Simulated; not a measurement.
# Zr2Ge2Ca, PBE: a self-consistent calculation at fixed positions

Program: an electronic-structure code (development build), plane waves with its own PAW datasets. The cell is a known structure type with other elements put in, then strained and with its atoms displaced. It was generated, and needn't be a real material.

## Input

Lengths are in Å, energies in eV and positions fractional. Keys for the starting density, mixing and convergence are left out.

```yaml
crystal:
  lattice:
    - [0.018735, 4.277845, 0.038081]
    - [4.277649, 0.018735, 0.005245]
    - [2.141572, 2.100227, -5.43182]
  atoms:
    - { symbol: Zr, position: [0.759554, 0.233739, 0.497903] }
    - { symbol: Zr, position: [0.219845, 0.738606, 0.518785] }
    - { symbol: Ge, position: [0.400406, 0.439785, 0.190798] }
    - { symbol: Ge, position: [0.634308, 0.593073, 0.764596] }
    - { symbol: Ca, position: [0.009049, 0.981338, 0.987602] }
kpoints:
  mp_grid: { grid: [5, 5, 4], shift: [0.0, 0.5, 0.5] }
magnetization:
  spin_polarized: false
scf:
  occupations: { method: fermi_dirac, width: 0.0129 }
  lower_state_search: "off"
hamiltonian:
  pseudopotentials: { kind: paw }
  xc: pbe
basis:
  ecutwfc: 420
```

## Result

- Free energy: -18775.4330 eV per cell, -3755.0866 eV per atom (its zero depends on the PAW datasets)
- Energy extrapolated to zero smearing: -18775.4319 eV per cell
- Valence electrons: 62
- k-points at the start of the run: 50
- Spin: not polarised

Electrons near each atom are the smooth valence density's integral over a sphere (radii in Å: Zr 1.40, Ge 1.40, Ca 1.40). The spheres may overlap, only waves up to 11 Å⁻¹ are summed, and the values aren't ionic charges.

| Atom | Electrons |
|---|---|
| Zr 1 | 10.33 |
| Zr 2 | 10.38 |
| Ge 3 | 13.30 |
| Ge 4 | 13.61 |
| Ca 5 | 8.55 |

Long-wave Fourier components of the smooth valence density, as its integral over the cell times exp(-iG·r), in electrons:

| h k l | d, Å | Re | Im |
|---|---|---|---|
| 0 0 1 | 5.453 | -5.29 | 2.41 |
| 1 0 0 | 4.006 | -7.59 | 1.54 |
| 0 1 0 | 3.985 | -12.6 | 2.89 |
| 0 1 1 | 3.979 | -9.04 | 0.76 |
| 1 0 1 | 3.958 | -12.4 | -0.42 |
| 1 1 1 | 3.038 | 13.1 | -1.82 |
| 1 -1 0 | 3.011 | 12.7 | -0.85 |
| 1 0 -1 | 2.795 | 11.9 | -3.18 |
| 0 1 -1 | 2.773 | 10.2 | -0.85 |
| 0 1 2 | 2.767 | 17.3 | 3.26 |
| 1 0 2 | 2.746 | 11.7 | 1.63 |
| 0 0 2 | 2.726 | -0.37 | -5.00 |
| 1 1 0 | 2.670 | 21.2 | 0.49 |
| 1 -1 -1 | 2.648 | 14.3 | -0.94 |

This state isn't known to be the ground state.
